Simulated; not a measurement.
# Nb6Pb2, a composed functional: a self-consistent calculation at fixed positions

Program: an electronic-structure code (development build), plane waves with its own PAW datasets. The cell is strained, with displaced atoms. It was generated, and needn't be a real material.

## Input

Lengths are in Å, energies in eV and positions fractional. Keys for the starting density, mixing and convergence are left out.

```yaml
crystal:
  lattice:
    - [5.496174, 0.040708, 0.046524]
    - [0.040708, 5.281917, 0.0585]
    - [0.046524, 0.0585, 5.277495]
  atoms:
    - { symbol: Nb, position: [0.206667, 0.034007, 0.501075] }
    - { symbol: Nb, position: [0.506751, 0.788238, 0.92691] }
    - { symbol: Nb, position: [0.74915, 0.030294, 0.473169] }
    - { symbol: Nb, position: [0.453192, 0.289462, 0.978894] }
    - { symbol: Nb, position: [0.023296, 0.525437, 0.740249] }
    - { symbol: Nb, position: [0.972091, 0.44008, 0.275739] }
    - { symbol: Pb, position: [0.014031, 0.995741, 0.043663] }
    - { symbol: Pb, position: [0.499718, 0.506989, 0.477053] }
kpoints:
  mp_grid: { grid: [4, 4, 4], shift: [0.0, 0.5, 0.5] }
magnetization:
  spin_polarized: false
scf:
  occupations: { method: cold, width: 0.0268 }
  lower_state_search: "off"
hamiltonian:
  pseudopotentials: { kind: paw }
  xc: { exchange: pbe, correlation: lda }
basis:
  ecutwfc: 420
```

## Result

- Free energy: -51588.8197 eV per cell, -6448.6025 eV per atom (its zero depends on the PAW datasets)
- Energy extrapolated to zero smearing: -51588.8194 eV per cell
- Valence electrons: 106
- k-points at the start of the run: 32
- Spin: not polarised

Electrons near each atom are the smooth valence density's integral over a sphere (radii in Å: Nb 1.40, Pb 1.40). The spheres may overlap, only waves up to 11 Å⁻¹ are summed, and the values aren't ionic charges.

| Atom | Electrons |
|---|---|
| Nb 1 | 11.62 |
| Nb 2 | 11.46 |
| Nb 3 | 11.62 |
| Nb 4 | 11.50 |
| Nb 5 | 11.49 |
| Nb 6 | 11.72 |
| Pb 7 | 12.53 |
| Pb 8 | 12.47 |

Long-wave Fourier components of the smooth valence density, as its integral over the cell times exp(-iG·r), in electrons:

| h k l | d, Å | Re | Im |
|---|---|---|---|
| 1 0 0 | 5.495 | 2.98 | -2.96 |
| 0 1 0 | 5.280 | 0.36 | -5.58 |
| 0 0 1 | 5.276 | -3.69 | -0.19 |
| 1 0 1 | 3.839 | 2.30 | -9.31 |
| 1 1 0 | 3.836 | 2.39 | -2.71 |
| 1 -1 0 | 3.780 | 6.61 | 2.91 |
| 0 1 1 | 3.774 | -4.27 | 0.44 |
| 1 0 -1 | 3.774 | -6.11 | 2.64 |
| 0 1 -1 | 3.692 | 10.0 | 5.28 |
| 1 1 1 | 3.144 | -5.47 | -3.74 |
| 1 -1 -1 | 3.078 | 1.46 | 1.44 |
| 1 -1 1 | 3.067 | 1.99 | -5.10 |
| 1 1 -1 | 3.062 | 0.08 | 6.61 |
| 2 0 0 | 2.748 | 25.2 | -1.17 |

This state isn't known to be the ground state.
